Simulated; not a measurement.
# NiAg2O2, r2SCAN with spin-orbit coupling: a self-consistent calculation at fixed positions

Program: an electronic-structure code (development build), plane waves with its own PAW datasets. The cell matches entry 1509683 of the Crystallography Open Database, at 0.978 times its volume per atom.

## Input

Lengths are in Å, energies in eV and positions fractional. Keys for the starting density, mixing and convergence are left out.

```yaml
crystal:
  lattice:
    - [2.898108, 0.0, 0.0]
    - [-1.449054, 2.509838, 0.0]
    - [-1.449054, 0.836613, 7.952182]
  atoms:
    - { symbol: Ni, position: [0.0, 0.0, 0.0], spin: 2, spin_axis: [1.0, 0.0, 0.0] }
    - { symbol: Ag, position: [0.21395, 0.78605, 0.64185] }
    - { symbol: Ag, position: [0.78605, 0.21395, 0.35815] }
    - { symbol: O, position: [0.37589, 0.62411, 0.12767] }
    - { symbol: O, position: [0.62411, 0.37589, 0.87233] }
kpoints:
  mp_grid: { grid: [7, 7, 3], shift: [0.0, 0.0, 0.0] }
magnetization:
  noncollinear: true
  spin_orbit: true
scf:
  occupations: { method: fermi_dirac }
hamiltonian:
  pseudopotentials: { kind: paw_fr }
  xc: r2scan
basis:
  ecutwfc: 500
```

## Result

- Free energy: -22171.2086 eV per cell, -4434.2417 eV per atom (its zero depends on the PAW datasets)
- Energy extrapolated to zero smearing: -22171.1715 eV per cell
- Valence electrons: 68
- k-points at the start of the run: 74
- Spin: spinor wavefunctions
- Total spin moment of the cell: about (1.1, 0.0, 0.0) μB

Electrons near each atom are the smooth valence density's integral over a sphere (radii in Å: Ni 1.38, Ag 1.40, O 0.95). The spheres may overlap, only waves up to 11 Å⁻¹ are summed, and the values aren't ionic charges. The spin moments are the program's own, under a smooth weight round each atom that overlaps its neighbours', so an atom can show some of a neighbour's spin and they needn't add up to the total.

| Atom | Electrons | Spin moment (x, y, z), μB |
|---|---|---|
| Ni 1 | 18.38 | 1.02, 0.00, 0.00 |
| Ag 2 | 18.09 | 0.01, 0.00, 0.00 |
| Ag 3 | 18.09 | 0.01, 0.00, 0.00 |
| O 4 | 5.68 | 0.12, 0.00, 0.00 |
| O 5 | 5.68 | 0.12, 0.00, 0.00 |

Long-wave Fourier components of the smooth valence density, as its integral over the cell times exp(-iG·r), in electrons:

| h k l | d, Å | Re | Im |
|---|---|---|---|
| 0 0 1 | 7.952 | 2.77 | 0.00 |
| 0 0 2 | 3.976 | 8.55 | 0.00 |
| 0 0 3 | 2.651 | 26.9 | 0.00 |
| 0 1 0 | 2.496 | 11.6 | 0.00 |
| 1 0 0 | 2.496 | 11.6 | 0.00 |
| 1 -1 -1 | 2.496 | 11.6 | 0.00 |
| 0 1 1 | 2.456 | -7.00 | 0.00 |
| 1 0 -1 | 2.456 | -7.00 | 0.00 |
| 1 -1 0 | 2.456 | -7.00 | 0.00 |
| 0 1 -1 | 2.313 | 16.8 | 0.00 |
| 1 0 1 | 2.313 | 16.8 | 0.00 |
| 1 -1 -2 | 2.313 | 16.8 | 0.00 |
| 0 1 2 | 2.221 | 33.7 | 0.00 |
| 1 0 -2 | 2.221 | 33.7 | 0.00 |

This state isn't known to be the ground state.
